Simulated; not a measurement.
# Zr8O15C, PBE: a self-consistent calculation at fixed positions

Program: an electronic-structure code (development build), plane waves with its own PAW datasets. The cell is a crystal's, with a point defect. It was generated, and needn't be a real material.

## Input

Lengths are in Å, energies in eV and positions fractional. Keys for the starting density, mixing and convergence are left out.

```yaml
crystal:
  lattice:
    - [0.0, 5.13197976, 5.13197976]
    - [5.13197976, 0.0, 5.13197976]
    - [5.13197976, 5.13197976, 0.0]
  atoms:
    - { symbol: Zr, position: [0.0, 0.0, 0.0] }
    - { symbol: Zr, position: [0.0, 0.0, 0.5] }
    - { symbol: Zr, position: [0.0, 0.5, 0.0] }
    - { symbol: Zr, position: [0.0, 0.5, 0.5] }
    - { symbol: Zr, position: [0.5, 0.0, 0.0] }
    - { symbol: Zr, position: [0.5, 0.0, 0.5] }
    - { symbol: Zr, position: [0.5, 0.5, 0.0] }
    - { symbol: Zr, position: [0.5, 0.5, 0.5] }
    - { symbol: O, position: [0.125, 0.125, 0.125] }
    - { symbol: O, position: [0.125, 0.125, 0.625] }
    - { symbol: O, position: [0.125, 0.625, 0.125] }
    - { symbol: O, position: [0.125, 0.625, 0.625] }
    - { symbol: O, position: [0.625, 0.125, 0.125] }
    - { symbol: O, position: [0.625, 0.125, 0.625] }
    - { symbol: O, position: [0.625, 0.625, 0.125] }
    - { symbol: O, position: [0.625, 0.625, 0.625] }
    - { symbol: O, position: [0.375, 0.375, 0.375] }
    - { symbol: O, position: [0.375, 0.375, 0.875] }
    - { symbol: O, position: [0.375, 0.875, 0.375] }
    - { symbol: O, position: [0.375, 0.875, 0.875] }
    - { symbol: O, position: [0.875, 0.375, 0.375] }
    - { symbol: O, position: [0.875, 0.375, 0.875] }
    - { symbol: O, position: [0.875, 0.875, 0.375] }
    - { symbol: C, position: [0.875, 0.875, 0.875], spin: 2.0 }
kpoints:
  mp_grid: { grid: [3, 3, 3], shift: [0.0, 0.0, 0.0] }
magnetization:
  spin_polarized: true
scf:
  occupations: { method: fermi_dirac, width: 0.0843 }
hamiltonian:
  pseudopotentials: { kind: paw }
  xc: pbe
basis:
  ecutwfc: 420
```

## Result

- Free energy: -42267.2070 eV per cell, -1761.1336 eV per atom (its zero depends on the PAW datasets)
- Energy extrapolated to zero smearing: -42267.1428 eV per cell
- Valence electrons: 190
- k-points at the start of the run: 4
- Spin: collinear
- Total spin moment of the cell: about 1.9 μB

Electrons near each atom are the smooth valence density's integral over a sphere (radii in Å: Zr 1.40, O 0.95, C 1.06). The spheres may overlap, only waves up to 11 Å⁻¹ are summed, and the values aren't ionic charges. The spin moments are the program's own, from other spheres that don't overlap.

| Atom | Electrons | Spin moment, μB |
|---|---|---|
| Zr 1 | 10.18 | 0.03 |
| Zr 2 | 10.18 | 0.03 |
| Zr 3 | 10.18 | 0.03 |
| Zr 4 | 10.10 | 0.00 |
| Zr 5 | 10.18 | 0.03 |
| Zr 6 | 10.10 | 0.00 |
| Zr 7 | 10.10 | 0.00 |
| Zr 8 | 10.10 | 0.00 |
| O 9 | 5.76 | 0.12 |
| O 10 | 5.77 | 0.07 |
| O 11 | 5.77 | 0.07 |
| O 12 | 5.77 | 0.07 |
| O 13 | 5.77 | 0.07 |
| O 14 | 5.77 | 0.07 |
| O 15 | 5.77 | 0.07 |
| O 16 | 5.78 | 0.01 |
| O 17 | 5.77 | 0.04 |
| O 18 | 5.78 | 0.01 |
| O 19 | 5.78 | 0.01 |
| O 20 | 5.78 | 0.01 |
| O 21 | 5.78 | 0.01 |
| O 22 | 5.78 | 0.01 |
| O 23 | 5.78 | 0.01 |
| C 24 | 3.81 | 0.89 |

Long-wave Fourier components of the smooth valence density, as its integral over the cell times exp(-iG·r), in electrons:

| h k l | d, Å | Re | Im |
|---|---|---|---|
| 0 0 1 | 5.926 | -1.41 | -1.43 |
| 0 1 0 | 5.926 | -1.41 | -1.43 |
| 1 0 0 | 5.926 | -1.41 | -1.43 |
| 1 1 1 | 5.926 | 1.41 | -1.43 |
| 0 1 1 | 5.132 | 0.00 | -2.08 |
| 1 0 1 | 5.132 | 0.00 | -2.08 |
| 1 1 0 | 5.132 | 0.00 | -2.08 |
| 0 1 -1 | 3.629 | -2.09 | 0.00 |
| 1 0 -1 | 3.629 | -2.09 | 0.00 |
| 1 1 2 | 3.629 | 2.09 | 0.00 |
| 1 2 1 | 3.629 | 2.09 | 0.00 |
| 1 -1 0 | 3.629 | -2.09 | 0.00 |
| 2 1 1 | 3.629 | 2.09 | 0.00 |
| 0 1 2 | 3.095 | 1.51 | -1.47 |

This state isn't known to be the ground state.
